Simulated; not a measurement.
# V6Ga2, r2SCAN: a self-consistent calculation at fixed positions

Program: an electronic-structure code (development build), plane waves with its own PAW datasets. The cell is a known structure type with other elements put in, at an estimated volume. It was generated, and needn't be a real material.

## Input

Lengths are in Å, energies in eV and positions fractional. Keys for the starting density, mixing and convergence are left out.

```yaml
crystal:
  lattice:
    - [4.704139, 0.0, 0.0]
    - [0.0, 4.704139, 0.0]
    - [0.0, 0.0, 4.704139]
  atoms:
    - { symbol: V, position: [0.25, 0.0, 0.5] }
    - { symbol: V, position: [0.5, 0.75, 0.0] }
    - { symbol: V, position: [0.75, 0.0, 0.5] }
    - { symbol: V, position: [0.5, 0.25, 0.0] }
    - { symbol: V, position: [0.0, 0.5, 0.75] }
    - { symbol: V, position: [0.0, 0.5, 0.25] }
    - { symbol: Ga, position: [0.0, 0.0, 0.0] }
    - { symbol: Ga, position: [0.5, 0.5, 0.5] }
kpoints:
  mp_grid: { grid: [4, 4, 4], shift: [0.0, 0.0, 0.0] }
magnetization:
  spin_polarized: false
scf:
  occupations: { method: cold, width: 0.1591 }
  lower_state_search: "off"
hamiltonian:
  pseudopotentials: { kind: paw }
  xc: r2scan
basis:
  ecutwfc: 500
```

## Result

- Free energy: -25084.6444 eV per cell, -3135.5805 eV per atom (its zero depends on the PAW datasets)
- Energy extrapolated to zero smearing: -25084.6459 eV per cell
- Valence electrons: 104
- k-points at the start of the run: 10
- Spin: not polarised

Electrons near each atom are the smooth valence density's integral over a sphere (radii in Å: V 1.40, Ga 1.40). The spheres may overlap, only waves up to 11 Å⁻¹ are summed, and the values aren't ionic charges.

| Atom | Electrons |
|---|---|
| V 1 | 12.58 |
| V 2 | 12.58 |
| V 3 | 12.58 |
| V 4 | 12.58 |
| V 5 | 12.58 |
| V 6 | 12.58 |
| Ga 7 | 12.71 |
| Ga 8 | 12.71 |

Long-wave Fourier components of the smooth valence density, as its integral over the cell times exp(-iG·r), in electrons:

| h k l | d, Å | Re | Im |
|---|---|---|---|
| 0 1 1 | 3.326 | 1.31 | 0.00 |
| 0 1 -1 | 3.326 | 1.31 | 0.00 |
| 1 0 1 | 3.326 | 1.31 | 0.00 |
| 1 0 -1 | 3.326 | 1.31 | 0.00 |
| 1 1 0 | 3.326 | 1.31 | 0.00 |
| 1 -1 0 | 3.326 | 1.31 | 0.00 |
| 0 0 2 | 2.352 | 29.2 | 0.00 |
| 0 2 0 | 2.352 | 29.2 | 0.00 |
| 2 0 0 | 2.352 | 29.2 | 0.00 |
| 0 1 2 | 2.104 | 23.9 | 0.00 |
| 0 1 -2 | 2.104 | 23.9 | 0.00 |
| 0 2 1 | 2.104 | -23.9 | 0.00 |
| 0 2 -1 | 2.104 | -23.9 | 0.00 |
| 1 0 2 | 2.104 | -23.9 | 0.00 |

This state isn't known to be the ground state.
